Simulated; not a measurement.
# FeGeAg2S4, PBEsol: a self-consistent calculation at fixed positions

Program: an electronic-structure code (development build), plane waves with its own PAW datasets. The cell is a known structure type with other elements put in, then strained and with its atoms displaced. It was generated, and needn't be a real material.

## Input

Lengths are in Å, energies in eV and positions fractional. Keys for the starting density, mixing and convergence are left out.

```yaml
crystal:
  lattice:
    - [0.062181, 5.595001, -0.131509]
    - [5.443025, 0.062181, -0.065204]
    - [2.814854, 2.954143, -5.343854]
  atoms:
    - { symbol: Fe, position: [0.004416, 0.999305, 0.016936] }
    - { symbol: Ge, position: [0.482718, 0.483016, 0.005203] }
    - { symbol: Ag, position: [0.253085, 0.76252, 0.491816] }
    - { symbol: Ag, position: [0.745664, 0.239065, 0.495658] }
    - { symbol: S, position: [0.393956, 0.381434, 0.720915] }
    - { symbol: S, position: [0.613738, 0.120566, 0.273384] }
    - { symbol: S, position: [0.877812, 0.911272, 0.727818] }
    - { symbol: S, position: [0.120527, 0.641685, 0.267242] }
kpoints:
  mp_grid: { grid: [4, 4, 4], shift: [0.5, 0.0, 0.5] }
magnetization:
  spin_polarized: true
  magnetic_field: -9.06
scf:
  occupations: { method: fermi_dirac }
hamiltonian:
  pseudopotentials: { kind: paw }
  xc: pbesol
basis:
  ecutwfc: 420
```

## Result

- Free energy: -27286.1401 eV per cell, -3410.7675 eV per atom (its zero depends on the PAW datasets)
- Energy extrapolated to zero smearing: -27286.0865 eV per cell
- Valence electrons: 92
- k-points at the start of the run: 32
- Spin: collinear
- Total spin moment of the cell: about -3.7 μB

Electrons near each atom are the smooth valence density's integral over a sphere (radii in Å: Fe 1.40, Ge 1.40, Ag 1.40, S 1.32). The spheres may overlap, only waves up to 11 Å⁻¹ are summed, and the values aren't ionic charges. The spin moments are the program's own, from other spheres that don't overlap.

| Atom | Electrons | Spin moment, μB |
|---|---|---|
| Fe 1 | 15.35 | -3.07 |
| Ge 2 | 12.77 | 0.02 |
| Ag 3 | 18.54 | -0.04 |
| Ag 4 | 18.66 | -0.04 |
| S 5 | 5.53 | -0.04 |
| S 6 | 5.61 | -0.03 |
| S 7 | 5.51 | -0.04 |
| S 8 | 5.52 | -0.05 |

Long-wave Fourier components of the smooth valence density, as its integral over the cell times exp(-iG·r), in electrons:

| h k l | d, Å | Re | Im |
|---|---|---|---|
| 0 0 1 | 5.240 | -9.38 | -3.18 |
| 1 0 1 | 5.031 | 2.12 | -2.91 |
| 0 1 1 | 4.875 | 0.96 | -1.94 |
| 1 0 0 | 4.838 | 0.95 | -1.45 |
| 0 1 0 | 4.784 | 5.37 | -1.41 |
| 1 1 1 | 3.942 | -6.04 | -1.40 |
| 1 -1 0 | 3.857 | -5.74 | -0.81 |
| 1 1 2 | 3.228 | 46.9 | -10.7 |
| 1 -1 1 | 3.131 | 46.1 | 10.3 |
| 1 -1 -1 | 3.083 | 47.4 | -10.3 |
| 1 1 0 | 3.077 | 47.5 | 12.5 |
| 1 0 2 | 3.027 | 1.46 | -3.23 |
| 0 1 2 | 2.971 | 2.08 | -2.32 |
| 0 1 -1 | 2.909 | -1.02 | 0.11 |

This state isn't known to be the ground state.
